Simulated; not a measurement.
# Cu4Zn2Sn2S8, PBE: a self-consistent calculation at fixed positions

Program: an electronic-structure code (development build), plane waves with its own PAW datasets. The cell is a crystal's, with a point defect. It was generated, and needn't be a real material.

## Input

Lengths are in Å, energies in eV and positions fractional. Keys for the starting density, mixing and convergence are left out.

```yaml
crystal:
  lattice:
    - [-2.776653, 8.13638, 5.48939]
    - [5.393157, 0.024314, -0.116748]
    - [2.825281, 2.598582, -5.294421]
  atoms:
    - { symbol: Cu, position: [0.002348, 0.991591, 0.001105], spin: 1.0 }
    - { symbol: Cu, position: [0.49834, 0.99284, 0.497291], spin: 1.0 }
    - { symbol: Cu, position: [0.380034, 0.241035, 0.881727], spin: 1.0 }
    - { symbol: Cu, position: [0.87997, 0.240092, 0.382246], spin: 1.0 }
    - { symbol: Zn, position: [0.128392, 0.755518, 0.621307] }
    - { symbol: Zn, position: [0.624585, 0.748785, 0.135328] }
    - { symbol: Sn, position: [0.250989, 0.493509, 0.251237] }
    - { symbol: S, position: [0.749604, 0.482281, 0.759248] }
    - { symbol: Sn, position: [0.180826, 0.887892, 0.916193] }
    - { symbol: S, position: [0.688541, 0.896736, 0.415366] }
    - { symbol: S, position: [0.058464, 0.117052, 0.32142] }
    - { symbol: S, position: [0.555926, 0.101252, 0.806877] }
    - { symbol: S, position: [0.437564, 0.374997, 0.187908] }
    - { symbol: S, position: [0.944245, 0.370466, 0.682053] }
    - { symbol: S, position: [0.314204, 0.637691, 0.564832] }
    - { symbol: S, position: [0.814954, 0.624828, 0.074716] }
kpoints:
  mp_grid: { grid: [2, 4, 3], shift: [0.5, 0.5, 0.5] }
magnetization:
  spin_polarized: true
scf:
  occupations: { method: fermi_dirac }
hamiltonian:
  pseudopotentials: { kind: paw }
  xc: pbe
basis:
  ecutwfc: 420
```

## Result

- Free energy: -52402.7903 eV per cell, -3275.1744 eV per atom (its zero depends on the PAW datasets)
- Energy extrapolated to zero smearing: -52402.6697 eV per cell
- Valence electrons: 176
- k-points at the start of the run: 12
- Spin: collinear, with every site's spin moment under 0.01 μB

Electrons near each atom are the smooth valence density's integral over a sphere (radii in Å: Cu 1.40, Zn 1.40, Sn 1.40, S 1.32). The spheres may overlap, only waves up to 11 Å⁻¹ are summed, and the values aren't ionic charges.

| Atom | Electrons |
|---|---|
| Cu 1 | 18.89 |
| Cu 2 | 18.85 |
| Cu 3 | 18.78 |
| Cu 4 | 18.86 |
| Zn 5 | 11.89 |
| Zn 6 | 11.65 |
| Sn 7 | 12.72 |
| S 8 | 5.07 |
| Sn 9 | 12.85 |
| S 10 | 5.38 |
| S 11 | 5.56 |
| S 12 | 5.39 |
| S 13 | 5.54 |
| S 14 | 5.36 |
| S 15 | 5.51 |
| S 16 | 5.35 |

Long-wave Fourier components of the smooth valence density, as its integral over the cell times exp(-iG·r), in electrons:

| h k l | d, Å | Re | Im |
|---|---|---|---|
| 1 0 0 | 9.711 | 3.25 | -15.4 |
| 0 0 1 | 5.788 | 4.88 | -4.67 |
| 1 0 -1 | 5.278 | -7.85 | -7.49 |
| 1 -1 -1 | 4.888 | 12.8 | -19.0 |
| 2 0 0 | 4.855 | 17.2 | 8.35 |
| 0 1 1 | 4.737 | 1.80 | 13.4 |
| 0 1 0 | 4.717 | 27.7 | -8.20 |
| 1 0 1 | 4.713 | 23.7 | -16.2 |
| 1 -1 0 | 4.622 | -1.92 | 0.08 |
| 2 -1 -1 | 4.070 | -5.19 | 6.65 |
| 2 0 -1 | 3.980 | -5.90 | -8.60 |
| 1 1 0 | 3.944 | 6.22 | 2.90 |
| 1 1 1 | 3.822 | 0.44 | 4.25 |
| 2 -1 0 | 3.783 | -11.6 | -0.35 |

This state isn't known to be the ground state.
